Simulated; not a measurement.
# O6Cu3TmBa2, PBE: a self-consistent calculation at fixed positions

Program: an electronic-structure code (development build), plane waves with its own PAW datasets. The cell is a slab in vacuum. It was generated, and needn't be a real material.

## Input

Lengths are in Å, energies in eV and positions fractional. Keys for the starting density, mixing and convergence are left out.

```yaml
crystal:
  lattice:
    - [3.905241, 0.0, 0.0]
    - [0.124654, -12.324889, 0.0]
    - [0.0, 0.0, 13.29231]
  atoms:
    - { symbol: O, position: [0.00454, 0.146611, 0.072791] }
    - { symbol: O, position: [0.000587, 0.845008, 0.069887] }
    - { symbol: Cu, position: [0.983199, 0.360457, 0.069401] }
    - { symbol: Cu, position: [0.983767, 0.630343, 0.07021] }
    - { symbol: Tm, position: [0.471201, 0.497183, 0.224398] }
    - { symbol: Ba, position: [0.494384, 0.194132, 0.21493] }
    - { symbol: Ba, position: [0.492927, 0.80073, 0.217533] }
    - { symbol: Cu, position: [0.996455, 0.999891, 0.077649] }
    - { symbol: O, position: [0.950401, 0.383147, 0.223129] }
    - { symbol: O, position: [0.489617, 0.382932, 0.067843] }
    - { symbol: O, position: [0.997795, 0.61316, 0.21941] }
    - { symbol: O, position: [0.498535, 0.616398, 0.070837] }
kpoints:
  mp_grid: { grid: [5, 2, 1], shift: [0.5, 0.5, 0.0] }
magnetization:
  spin_polarized: false
scf:
  occupations: { method: fermi_dirac }
  lower_state_search: "off"
hamiltonian:
  pseudopotentials: { kind: paw }
  xc: pbe
basis:
  ecutwfc: 420
```

## Result

- Free energy: -48089.2358 eV per cell, -4007.4363 eV per atom (its zero depends on the PAW datasets)
- Energy extrapolated to zero smearing: -48088.8669 eV per cell
- Valence electrons: 136
- k-points at the start of the run: 5
- Spin: not polarised

Electrons near each atom are the smooth valence density's integral over a sphere (radii in Å: O 0.95, Cu 1.40, Tm 1.40, Ba 1.40). The spheres may overlap, only waves up to 11 Å⁻¹ are summed, and the values aren't ionic charges.

| Atom | Electrons |
|---|---|
| O 1 | 5.52 |
| O 2 | 5.47 |
| Cu 3 | 18.49 |
| Cu 4 | 18.58 |
| Tm 5 | 20.78 |
| Ba 6 | 7.33 |
| Ba 7 | 7.33 |
| Cu 8 | 18.80 |
| O 9 | 5.56 |
| O 10 | 5.53 |
| O 11 | 5.57 |
| O 12 | 5.54 |

Long-wave Fourier components of the smooth valence density, as the integral over the cell of the density times exp(-iG·r), in electrons:

| h k l | d, Å | Re | Im |
|---|---|---|---|
| 0 0 1 | 13.292 | 82.0 | -86.6 |
| 0 1 0 | 12.325 | -33.1 | -0.94 |
| 0 1 1 | 9.038 | -11.7 | 26.5 |
| 0 1 -1 | 9.038 | -10.6 | -27.7 |
| 0 0 2 | 6.646 | 2.85 | -77.2 |
| 0 2 0 | 6.162 | 21.0 | 0.01 |
| 0 1 2 | 5.850 | 16.4 | 11.8 |
| 0 1 -2 | 5.850 | 17.3 | -11.9 |
| 0 2 1 | 5.591 | 10.3 | -16.1 |
| 0 2 -1 | 5.591 | 10.3 | 15.4 |
| 0 2 2 | 4.519 | -6.44 | -11.8 |
| 0 2 -2 | 4.519 | -4.63 | 11.1 |
| 0 0 3 | 4.431 | -6.17 | -33.7 |
| 0 1 3 | 4.170 | 5.86 | -14.3 |

This state isn't known to be the ground state. Spin polarisation was switched off, and a magnetic state may lie much lower.
